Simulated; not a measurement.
# Re2O12Sr3Zn2, a composed functional: a self-consistent calculation at fixed positions

Program: an electronic-structure code (development build), plane waves with its own PAW datasets. The cell is a crystal's, with a point defect. It was generated, and needn't be a real material.

## Input

Lengths are in Å, energies in eV and positions fractional. Keys for the starting density, mixing and convergence are left out.

```yaml
crystal:
  lattice:
    - [-2.910982, 2.769727, 4.227069]
    - [5.526407, -0.052368, -0.169466]
    - [2.806246, 7.887714, -4.006355]
  atoms:
    - { symbol: Re, position: [0.298851, 0.519056, 0.255116] }
    - { symbol: Re, position: [0.71876, 0.479846, 0.752758] }
    - { symbol: O, position: [0.392502, 0.234062, 0.871294] }
    - { symbol: O, position: [0.89147, 0.312096, 0.359265] }
    - { symbol: O, position: [0.08793, 0.716716, 0.617206] }
    - { symbol: O, position: [0.6585, 0.773337, 0.141831] }
    - { symbol: O, position: [0.093653, 0.266774, 0.128182] }
    - { symbol: O, position: [0.594397, 0.274619, 0.630129] }
    - { symbol: O, position: [0.160213, 0.80333, 0.18939] }
    - { symbol: O, position: [0.637288, 0.813976, 0.640795] }
    - { symbol: O, position: [0.450835, 0.755647, 0.38378] }
    - { symbol: O, position: [0.881936, 0.679611, 0.879973] }
    - { symbol: O, position: [0.302944, 0.192091, 0.344129] }
    - { symbol: O, position: [0.858655, 0.262993, 0.845483] }
    - { symbol: Sr, position: [0.126201, 0.210146, 0.644426] }
    - { symbol: Sr, position: [0.345789, 0.738187, 0.849588] }
    - { symbol: Sr, position: [0.891456, 0.798735, 0.380984] }
    - { symbol: Zn, position: [0.979269, 0.001659, 0.002249] }
    - { symbol: Zn, position: [0.5148, 0.022337, 0.494538] }
kpoints:
  mp_grid: { grid: [4, 4, 2], shift: [0.0, 0.0, 0.0] }
magnetization:
  spin_polarized: false
scf:
  occupations: { method: fermi_dirac }
  lower_state_search: "off"
hamiltonian:
  pseudopotentials: { kind: paw }
  xc:
    exchange: { pbe: { weight: 1.0, kappa: 1.142, mu: 0.1015 } }
    correlation: lda
total_charge: -1
basis:
  ecutwfc: 420
```

## Result

- Free energy: -45476.3335 eV per cell, -2393.4912 eV per atom (its zero depends on the PAW datasets)
- Energy extrapolated to zero smearing: -45476.2337 eV per cell
- Valence electrons: 157
- k-points at the start of the run: 20
- Spin: not polarised

Electrons near each atom are the smooth valence density's integral over a sphere (radii in Å: Re 1.40, O 0.95, Sr 1.40, Zn 1.40). The spheres may overlap, only waves up to 11 Å⁻¹ are summed, and the values aren't ionic charges.

| Atom | Electrons |
|---|---|
| Re 1 | 14.64 |
| Re 2 | 15.82 |
| O 3 | 5.80 |
| O 4 | 5.62 |
| O 5 | 5.73 |
| O 6 | 5.72 |
| O 7 | 5.70 |
| O 8 | 5.96 |
| O 9 | 5.61 |
| O 10 | 5.77 |
| O 11 | 5.78 |
| O 12 | 5.85 |
| O 13 | 5.88 |
| O 14 | 5.88 |
| Sr 15 | 8.13 |
| Sr 16 | 8.13 |
| Sr 17 | 8.31 |
| Zn 18 | 11.70 |
| Zn 19 | 12.08 |

Long-wave Fourier components of the smooth valence density, as its integral over the cell times exp(-iG·r), in electrons:

| h k l | d, Å | Re | Im |
|---|---|---|---|
| 0 0 1 | 8.762 | -8.83 | 5.67 |
| 1 0 0 | 4.923 | 2.51 | -1.28 |
| 1 -1 0 | 4.820 | 6.25 | 2.48 |
| 1 -1 -1 | 4.703 | -7.34 | 10.7 |
| 0 1 1 | 4.618 | 5.47 | -3.07 |
| 1 0 1 | 4.541 | -3.37 | -5.50 |
| 0 1 0 | 4.449 | 1.37 | 4.55 |
| 0 0 2 | 4.381 | -15.4 | 8.69 |
| 1 0 -1 | 4.079 | 40.1 | 2.48 |
| 1 -1 1 | 3.866 | 39.9 | -4.47 |
| 0 1 2 | 3.799 | 36.0 | -4.43 |
| 1 -1 -2 | 3.690 | -6.27 | 7.72 |
| 0 1 -1 | 3.531 | -10.0 | 4.48 |
| 1 0 2 | 3.497 | 1.75 | 1.89 |

This state isn't known to be the ground state.
